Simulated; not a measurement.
# Sb2Ir2Tb, a composed functional: a self-consistent calculation at fixed positions

Program: an electronic-structure code (development build), plane waves with its own PAW datasets. The cell is a known structure type with other elements put in, at an estimated volume. It was generated, and needn't be a real material.

## Input

Lengths are in Å, energies in eV and positions fractional. Keys for the starting density, mixing and convergence are left out.

```yaml
crystal:
  lattice:
    - [0.0, 4.42619191, 0.0]
    - [4.42619191, 0.0, 0.0]
    - [2.21309595, 2.21309595, -5.44509257]
  atoms:
    - { symbol: Sb, position: [0.372, 0.372, 0.256] }
    - { symbol: Sb, position: [0.628, 0.628, 0.744] }
    - { symbol: Ir, position: [0.75, 0.25, 0.5] }
    - { symbol: Ir, position: [0.25, 0.75, 0.5] }
    - { symbol: Tb, position: [0.0, 0.0, 0.0] }
kpoints:
  mp_grid: { grid: [5, 5, 4], shift: [0.5, 0.5, 0.0] }
magnetization:
  spin_polarized: false
scf:
  occupations: { method: cold, width: 0.1207 }
  lower_state_search: "off"
hamiltonian:
  pseudopotentials: { kind: paw }
  xc: { exchange: { b88: 0.21, pbe: 0.79 }, correlation: lda }
basis:
  ecutwfc: 420
```

## Result

- Free energy: -47181.5154 eV per cell, -9436.3031 eV per atom (its zero depends on the PAW datasets)
- Energy extrapolated to zero smearing: -47181.5344 eV per cell
- Valence electrons: 83
- k-points at the start of the run: 33
- Spin: not polarised

Electrons near each atom are the smooth valence density's integral over a sphere (radii in Å: Sb 1.40, Ir 1.40, Tb 1.40). The spheres may overlap, only waves up to 11 Å⁻¹ are summed, and the values aren't ionic charges.

| Atom | Electrons |
|---|---|
| Sb 1 | 13.51 |
| Sb 2 | 13.51 |
| Ir 3 | 16.17 |
| Ir 4 | 16.17 |
| Tb 5 | 16.84 |

Long-wave Fourier components of the smooth valence density, as its integral over the cell times exp(-iG·r), in electrons:

| h k l | d, Å | Re | Im |
|---|---|---|---|
| 0 0 1 | 5.445 | -13.8 | 0.00 |
| 0 1 0 | 4.100 | -1.08 | 0.00 |
| 0 1 1 | 4.100 | -1.08 | 0.00 |
| 1 0 0 | 4.100 | -1.08 | 0.00 |
| 1 0 1 | 4.100 | -1.08 | 0.00 |
| 1 1 1 | 3.130 | 9.47 | 0.00 |
| 1 -1 0 | 3.130 | 9.47 | 0.00 |
| 0 1 2 | 2.807 | 23.6 | 0.00 |
| 0 1 -1 | 2.807 | 23.6 | 0.00 |
| 1 0 2 | 2.807 | 23.6 | 0.00 |
| 1 0 -1 | 2.807 | 23.6 | 0.00 |
| 0 0 2 | 2.723 | 12.3 | 0.00 |
| 1 1 0 | 2.713 | 28.2 | 0.00 |
| 1 1 2 | 2.713 | 28.2 | 0.00 |

A later search on this cell and these settings reached a state 43 meV per atom lower, so the state above isn't the ground state.
